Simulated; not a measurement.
# Ge2Se4, PBE: a self-consistent calculation at fixed positions

Program: an electronic-structure code (development build), plane waves with its own PAW datasets. The cell is strained, with displaced atoms. It was generated, and needn't be a real material.

## Input

Lengths are in Å, energies in eV and positions fractional. Keys for the starting density, mixing and convergence are left out.

```yaml
crystal:
  lattice:
    - [-0.000767, 5.719431, 0.005508]
    - [5.696414, -0.000767, 1.8e-05]
    - [2.847807, 2.854363, -5.094774]
  atoms:
    - { symbol: Ge, position: [0.492991, 0.508874, 0.977096] }
    - { symbol: Se, position: [0.36304, 0.845547, 0.76857] }
    - { symbol: Se, position: [0.080683, 0.089601, 0.276756] }
    - { symbol: Se, position: [0.872249, 0.368168, 0.720776] }
    - { symbol: Se, position: [0.651461, 0.619744, 0.241672] }
    - { symbol: Ge, position: [0.287421, 0.768529, 0.475571] }
kpoints:
  mp_grid: { grid: [4, 4, 4], shift: [0.5, 0.0, 0.0] }
magnetization:
  spin_polarized: false
scf:
  occupations: { method: fermi_dirac }
  lower_state_search: "off"
hamiltonian:
  pseudopotentials: { kind: paw }
  xc: pbe
basis:
  ecutwfc: 420
```

## Result

- Free energy: -30466.9126 eV per cell, -5077.8188 eV per atom (its zero depends on the PAW datasets)
- Energy extrapolated to zero smearing: -30466.9113 eV per cell
- Valence electrons: 92
- k-points at the start of the run: 32
- Spin: not polarised

Electrons near each atom are the smooth valence density's integral over a sphere (radii in Å: Ge 1.40, Se 1.40). The spheres may overlap, only waves up to 11 Å⁻¹ are summed, and the values aren't ionic charges.

| Atom | Electrons |
|---|---|
| Ge 1 | 13.05 |
| Se 2 | 15.19 |
| Se 3 | 14.87 |
| Se 4 | 14.88 |
| Se 5 | 14.92 |
| Ge 6 | 13.00 |

Long-wave Fourier components of the smooth valence density, as its integral over the cell times exp(-iG·r), in electrons:

| h k l | d, Å | Re | Im |
|---|---|---|---|
| 0 0 1 | 5.098 | -2.47 | -0.18 |
| 1 0 0 | 4.992 | -9.88 | -7.99 |
| 1 0 1 | 4.984 | -10.6 | 4.88 |
| 0 1 0 | 4.973 | -10.3 | 15.6 |
| 0 1 1 | 4.973 | -10.3 | -10.8 |
| 1 -1 0 | 4.037 | -0.14 | 2.29 |
| 1 1 1 | 4.035 | 0.37 | 5.37 |
| 1 -1 -1 | 3.167 | 22.0 | 41.1 |
| 1 1 0 | 3.166 | 26.7 | -46.5 |
| 1 -1 1 | 3.163 | 15.8 | -41.6 |
| 1 1 2 | 3.162 | 13.0 | 46.0 |
| 1 0 -1 | 2.924 | -13.7 | 11.2 |
| 1 0 2 | 2.919 | -3.62 | -15.8 |
| 0 1 -1 | 2.918 | -12.1 | -1.09 |

This state isn't known to be the ground state.
